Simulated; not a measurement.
# Rh2, r2SCAN: a self-consistent calculation at fixed positions

Program: an electronic-structure code (development build), plane waves with its own PAW datasets. The cell is a known structure type with other elements put in, then strained and with its atoms displaced. It was generated, and needn't be a real material.

## Input

Lengths are in Å, energies in eV and positions fractional. Keys for the starting density, mixing and convergence are left out.

```yaml
crystal:
  lattice:
    - [1.351552, 2.218708, 0.016887]
    - [-1.33541, 2.209388, 0.030664]
    - [-0.021765, 0.043375, 4.24188]
  atoms:
    - { symbol: Rh, position: [0.311554, 0.343436, 0.284364] }
    - { symbol: Rh, position: [0.70677, 0.619629, 0.752589] }
kpoints:
  mp_grid: { grid: [8, 8, 4], shift: [0.5, 0.0, 0.0] }
magnetization:
  spin_polarized: false
scf:
  occupations: { method: fermi_dirac }
  lower_state_search: "off"
hamiltonian:
  pseudopotentials: { kind: paw }
  xc: r2scan
basis:
  ecutwfc: 500
```

## Result

- Free energy: -12830.0686 eV per cell, -6415.0343 eV per atom (its zero depends on the PAW datasets)
- Energy extrapolated to zero smearing: -12830.0296 eV per cell
- Valence electrons: 34
- k-points at the start of the run: 128
- Spin: not polarised

Electrons near each atom are the smooth valence density's integral over a sphere (radii in Å: Rh 1.40). The spheres may overlap, only waves up to 11 Å⁻¹ are summed, and the values aren't ionic charges.

| Atom | Electrons |
|---|---|
| Rh 1 | 16.78 |
| Rh 2 | 16.78 |

Long-wave Fourier components of the smooth valence density, as its integral over the cell times exp(-iG·r), in electrons:

| h k l | d, Å | Re | Im |
|---|---|---|---|
| 0 0 1 | 4.241 | -2.64 | 0.31 |
| 1 0 0 | 2.304 | -5.23 | 0.30 |
| 0 1 0 | 2.289 | -10.3 | -1.21 |
| 1 1 0 | 2.214 | -7.88 | -0.46 |
| 0 0 2 | 2.120 | -13.8 | 3.27 |
| 0 1 1 | 2.031 | -9.44 | 0.00 |
| 1 0 1 | 2.026 | -12.1 | 2.13 |
| 1 0 -1 | 2.023 | 13.1 | 0.77 |
| 0 1 -1 | 1.998 | 10.6 | 2.52 |
| 1 1 1 | 1.980 | 11.8 | -0.68 |
| 1 1 -1 | 1.946 | -10.0 | -1.77 |
| 0 1 2 | 1.571 | 6.60 | -0.77 |
| 1 0 2 | 1.562 | 4.04 | -1.21 |
| 1 0 -2 | 1.559 | 1.06 | 0.19 |

This state isn't known to be the ground state.
